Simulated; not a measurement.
# Rh3Ta, RPBE: a self-consistent calculation at fixed positions

Program: an electronic-structure code (development build), plane waves with its own PAW datasets. The cell matches entry 1537859 of the Crystallography Open Database, at 0.992 times its volume per atom.

## Input

Lengths are in Å, energies in eV and positions fractional. Keys for the starting density, mixing and convergence are left out.

```yaml
crystal:
  lattice:
    - [3.850173, 0.0, 0.0]
    - [0.0, 3.850173, 0.0]
    - [0.0, 0.0, 3.850173]
  atoms:
    - { symbol: Rh, position: [0.0, 0.5, 0.5] }
    - { symbol: Rh, position: [0.5, 0.0, 0.5] }
    - { symbol: Rh, position: [0.5, 0.5, 0.0] }
    - { symbol: Ta, position: [0.0, 0.0, 0.0] }
kpoints:
  mp_grid: { grid: [5, 5, 5], shift: [0.0, 0.0, 0.0] }
magnetization:
  spin_polarized: false
scf:
  occupations: { method: fermi_dirac }
  lower_state_search: "off"
hamiltonian:
  pseudopotentials: { kind: paw }
  xc: rpbe
basis:
  ecutwfc: 420
```

## Result

- Free energy: -29178.2299 eV per cell, -7294.5575 eV per atom (its zero depends on the PAW datasets)
- Energy extrapolated to zero smearing: -29178.1852 eV per cell
- Valence electrons: 64
- k-points at the start of the run: 10
- Spin: not polarised

Electrons near each atom are the smooth valence density's integral over a sphere (radii in Å: Rh 1.40, Ta 1.40). The spheres may overlap, only waves up to 11 Å⁻¹ are summed, and the values aren't ionic charges.

| Atom | Electrons |
|---|---|
| Rh 1 | 16.57 |
| Rh 2 | 16.57 |
| Rh 3 | 16.57 |
| Ta 4 | 11.33 |

Long-wave Fourier components of the smooth valence density, as its integral over the cell times exp(-iG·r), in electrons:

| h k l | d, Å | Re | Im |
|---|---|---|---|
| 0 0 1 | 3.850 | -4.38 | 0.00 |
| 0 1 0 | 3.850 | -4.38 | 0.00 |
| 1 0 0 | 3.850 | -4.38 | 0.00 |
| 0 1 1 | 2.723 | -4.04 | 0.00 |
| 0 1 -1 | 2.723 | -4.04 | 0.00 |
| 1 0 1 | 2.723 | -4.04 | 0.00 |
| 1 0 -1 | 2.723 | -4.04 | 0.00 |
| 1 1 0 | 2.723 | -4.04 | 0.00 |
| 1 -1 0 | 2.723 | -4.04 | 0.00 |
| 1 1 1 | 2.223 | 27.3 | 0.00 |
| 1 1 -1 | 2.223 | 27.3 | 0.00 |
| 1 -1 1 | 2.223 | 27.3 | 0.00 |
| 1 -1 -1 | 2.223 | 27.3 | 0.00 |
| 0 0 2 | 1.925 | 21.9 | 0.00 |

This state isn't known to be the ground state.
